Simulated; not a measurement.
# InNb4S8, PBE: a self-consistent calculation at fixed positions

Program: an electronic-structure code (development build), plane waves with its own PAW datasets. The cell is a known structure type with other elements put in, then strained and with its atoms displaced. It was generated, and needn't be a real material.

## Input

Lengths are in Å, energies in eV and positions fractional. Keys for the starting density, mixing and convergence are left out.

```yaml
crystal:
  lattice:
    - [-0.036487, 5.124026, 5.099723]
    - [5.141359, -0.037597, 5.100833]
    - [5.136084, 5.119861, -0.032322]
  atoms:
    - { symbol: In, position: [0.997911, 0.983227, 0.03314] }
    - { symbol: Nb, position: [0.603063, 0.620064, 0.596021] }
    - { symbol: Nb, position: [0.182302, 0.578015, 0.643943] }
    - { symbol: Nb, position: [0.58846, 0.626674, 0.180323] }
    - { symbol: Nb, position: [0.605503, 0.211806, 0.565746] }
    - { symbol: S, position: [0.367846, 0.357837, 0.350018] }
    - { symbol: S, position: [0.920612, 0.359805, 0.33923] }
    - { symbol: S, position: [0.367455, 0.369132, 0.915481] }
    - { symbol: S, position: [0.346533, 0.912257, 0.362558] }
    - { symbol: S, position: [0.850437, 0.853852, 0.879237] }
    - { symbol: S, position: [0.3915, 0.863995, 0.875011] }
    - { symbol: S, position: [0.873564, 0.885192, 0.380814] }
    - { symbol: S, position: [0.856068, 0.406769, 0.880262] }
kpoints:
  mp_grid: { grid: [3, 3, 3], shift: [0.0, 0.5, 0.0] }
magnetization:
  spin_polarized: false
scf:
  occupations: { method: fermi_dirac }
  lower_state_search: "off"
hamiltonian:
  pseudopotentials: { kind: paw }
  xc: pbe
basis:
  ecutwfc: 420
```

## Result

- Free energy: -31033.4260 eV per cell, -2387.1866 eV per atom (its zero depends on the PAW datasets)
- Energy extrapolated to zero smearing: -31033.3164 eV per cell
- Valence electrons: 113
- k-points at the start of the run: 14
- Spin: not polarised

Electrons near each atom are the smooth valence density's integral over a sphere (radii in Å: In 1.40, Nb 1.40, S 1.32). The spheres may overlap, only waves up to 11 Å⁻¹ are summed, and the values aren't ionic charges.

| Atom | Electrons |
|---|---|
| In 1 | 11.90 |
| Nb 2 | 11.14 |
| Nb 3 | 11.22 |
| Nb 4 | 11.30 |
| Nb 5 | 11.28 |
| S 6 | 5.34 |
| S 7 | 5.30 |
| S 8 | 5.35 |
| S 9 | 5.34 |
| S 10 | 5.36 |
| S 11 | 5.42 |
| S 12 | 5.64 |
| S 13 | 5.37 |

Long-wave Fourier components of the smooth valence density, as its integral over the cell times exp(-iG·r), in electrons:

| h k l | d, Å | Re | Im |
|---|---|---|---|
| 0 1 0 | 5.950 | -10.9 | 10.2 |
| 1 0 0 | 5.948 | -10.3 | 8.35 |
| 0 0 1 | 5.942 | -7.49 | 4.27 |
| 1 1 1 | 5.892 | -10.2 | -11.2 |
| 0 1 1 | 5.157 | 13.0 | -1.53 |
| 1 0 1 | 5.141 | 19.3 | -1.63 |
| 1 1 0 | 5.116 | 15.3 | 0.52 |
| 1 -1 0 | 3.655 | 12.6 | 1.47 |
| 1 0 -1 | 3.643 | 10.1 | -0.96 |
| 0 1 -1 | 3.638 | 11.3 | 9.48 |
| 1 1 2 | 3.626 | 10.0 | -2.72 |
| 1 2 1 | 3.621 | 11.2 | 0.07 |
| 2 1 1 | 3.615 | 11.2 | -0.13 |
| 1 -1 -1 | 3.117 | 13.4 | 11.4 |

This state isn't known to be the ground state.
